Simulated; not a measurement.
# Mg4F8, r2SCAN: a self-consistent calculation at fixed positions

Program: an electronic-structure code (development build), plane waves with its own PAW datasets. The cell is strained, with displaced atoms. It was generated, and needn't be a real material.

## Input

Lengths are in Å, energies in eV and positions fractional. Keys for the starting density, mixing and convergence are left out.

```yaml
crystal:
  lattice:
    - [4.749473, 0.004253, 1.0e-06]
    - [0.004253, 4.75281, 0.002369]
    - [1.0e-06, 0.002369, 4.755691]
  atoms:
    - { symbol: Mg, position: [0.971758, 0.001906, 0.997041] }
    - { symbol: Mg, position: [0.5354, 0.002329, 0.510563] }
    - { symbol: Mg, position: [0.504185, 0.501962, 0.054283] }
    - { symbol: Mg, position: [0.036013, 0.526479, 0.492617] }
    - { symbol: F, position: [0.373114, 0.33956, 0.367991] }
    - { symbol: F, position: [0.140086, 0.645101, 0.837328] }
    - { symbol: F, position: [0.899975, 0.13747, 0.682563] }
    - { symbol: F, position: [0.630638, 0.826678, 0.155099] }
    - { symbol: F, position: [0.657499, 0.653197, 0.685331] }
    - { symbol: F, position: [0.834764, 0.337975, 0.150431] }
    - { symbol: F, position: [0.163838, 0.903402, 0.348229] }
    - { symbol: F, position: [0.373982, 0.144037, 0.821147] }
kpoints:
  mp_grid: { grid: [4, 4, 4], shift: [0.0, 0.0, 0.0] }
magnetization:
  spin_polarized: false
scf:
  occupations: { method: fermi_dirac }
  lower_state_search: "off"
hamiltonian:
  pseudopotentials: { kind: paw }
  xc: r2scan
basis:
  ecutwfc: 500
```

## Result

- Free energy: -14202.7446 eV per cell, -1183.5621 eV per atom (its zero depends on the PAW datasets)
- Energy extrapolated to zero smearing: -14202.7446 eV per cell
- Valence electrons: 96
- k-points at the start of the run: 36
- Spin: not polarised

Electrons near each atom are the smooth valence density's integral over a sphere (radii in Å: Mg 1.40, F 0.96). The spheres may overlap, only waves up to 11 Å⁻¹ are summed, and the values aren't ionic charges.

| Atom | Electrons |
|---|---|
| Mg 1 | 10.89 |
| Mg 2 | 10.54 |
| Mg 3 | 11.01 |
| Mg 4 | 10.00 |
| F 5 | 6.89 |
| F 6 | 6.85 |
| F 7 | 6.90 |
| F 8 | 6.90 |
| F 9 | 6.83 |
| F 10 | 6.87 |
| F 11 | 6.84 |
| F 12 | 6.85 |

Long-wave Fourier components of the smooth valence density, as its integral over the cell times exp(-iG·r), in electrons:

| h k l | d, Å | Re | Im |
|---|---|---|---|
| 0 0 1 | 4.756 | -0.15 | 0.25 |
| 0 1 0 | 4.753 | 2.16 | 0.09 |
| 1 0 0 | 4.750 | -1.24 | 1.39 |
| 0 1 1 | 3.363 | -1.88 | 3.33 |
| 1 1 0 | 3.363 | 0.74 | 1.63 |
| 1 0 -1 | 3.361 | 0.05 | 1.00 |
| 1 0 1 | 3.361 | 0.61 | 9.23 |
| 0 1 -1 | 3.360 | -0.46 | -2.07 |
| 1 -1 0 | 3.357 | 2.70 | 1.26 |
| 1 1 1 | 2.747 | 17.3 | -7.71 |
| 1 1 -1 | 2.745 | 22.1 | 0.30 |
| 1 -1 -1 | 2.743 | 17.5 | 3.15 |
| 1 -1 1 | 2.741 | 15.4 | -0.30 |
| 0 0 2 | 2.378 | 7.04 | -2.87 |

This state isn't known to be the ground state.
